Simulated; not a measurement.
# Se6Al4, PBE: a self-consistent calculation at fixed positions

Program: an electronic-structure code (development build), plane waves with its own PAW datasets. The cell is strained, with displaced atoms. It was generated, and needn't be a real material.

## Input

Lengths are in Å, energies in eV and positions fractional. Keys for the starting density, mixing and convergence are left out.

```yaml
crystal:
  lattice:
    - [0.044893, 6.763909, 0.064587]
    - [5.908429, -3.342999, 0.049322]
    - [3.75226, -0.03493, -6.27121]
  atoms:
    - { symbol: Se, position: [0.749778, 0.347415, 0.992322] }
    - { symbol: Se, position: [0.59041, 0.337615, 0.507291] }
    - { symbol: Se, position: [0.067851, 0.980849, 0.000499] }
    - { symbol: Se, position: [0.914429, 0.002923, 0.494848] }
    - { symbol: Se, position: [0.411436, 0.669593, 0.990749] }
    - { symbol: Se, position: [0.242272, 0.667625, 0.494769] }
    - { symbol: Al, position: [0.471544, 0.07771, 0.868269] }
    - { symbol: Al, position: [0.622297, 0.077218, 0.374988] }
    - { symbol: Al, position: [0.133869, 0.43265, 0.867606] }
    - { symbol: Al, position: [0.299743, 0.426502, 0.37633] }
kpoints:
  mp_grid: { grid: [3, 4, 3], shift: [0.5, 0.5, 0.0] }
magnetization:
  spin_polarized: false
scf:
  occupations: { method: fermi_dirac }
  lower_state_search: "off"
hamiltonian:
  pseudopotentials: { kind: paw }
  xc: pbe
basis:
  ecutwfc: 420
```

## Result

- Free energy: -34971.7640 eV per cell, -3497.1764 eV per atom (its zero depends on the PAW datasets)
- Energy extrapolated to zero smearing: -34971.7636 eV per cell
- Valence electrons: 108
- k-points at the start of the run: 18
- Spin: not polarised

Electrons near each atom are the smooth valence density's integral over a sphere (radii in Å: Se 1.40, Al 1.40). The spheres may overlap, only waves up to 11 Å⁻¹ are summed, and the values aren't ionic charges.

| Atom | Electrons |
|---|---|
| Se 1 | 15.15 |
| Se 2 | 15.21 |
| Se 3 | 14.93 |
| Se 4 | 15.04 |
| Se 5 | 15.26 |
| Se 6 | 15.20 |
| Al 7 | 2.32 |
| Al 8 | 2.22 |
| Al 9 | 2.25 |
| Al 10 | 2.19 |

Long-wave Fourier components of the smooth valence density, as its integral over the cell times exp(-iG·r), in electrons:

| h k l | d, Å | Re | Im |
|---|---|---|---|
| 0 0 1 | 6.321 | -0.10 | 1.36 |
| 1 0 0 | 5.702 | -0.30 | -0.52 |
| 1 -1 0 | 5.593 | -3.11 | 0.65 |
| 0 1 1 | 5.584 | 0.16 | 1.15 |
| 0 1 0 | 5.130 | -0.88 | -0.45 |
| 1 -1 -1 | 4.960 | -1.47 | -0.50 |
| 1 0 1 | 4.927 | 0.65 | -1.70 |
| 1 0 -1 | 3.769 | 0.65 | 0.75 |
| 1 -1 1 | 3.692 | 1.06 | -2.44 |
| 0 1 2 | 3.622 | -1.43 | 1.67 |
| 1 1 1 | 3.429 | 1.15 | -34.1 |
| 1 -2 -1 | 3.392 | 0.42 | -37.6 |
| 2 -1 0 | 3.381 | 38.2 | 1.97 |
| 0 1 -1 | 3.262 | -1.17 | 3.23 |

This state isn't known to be the ground state.
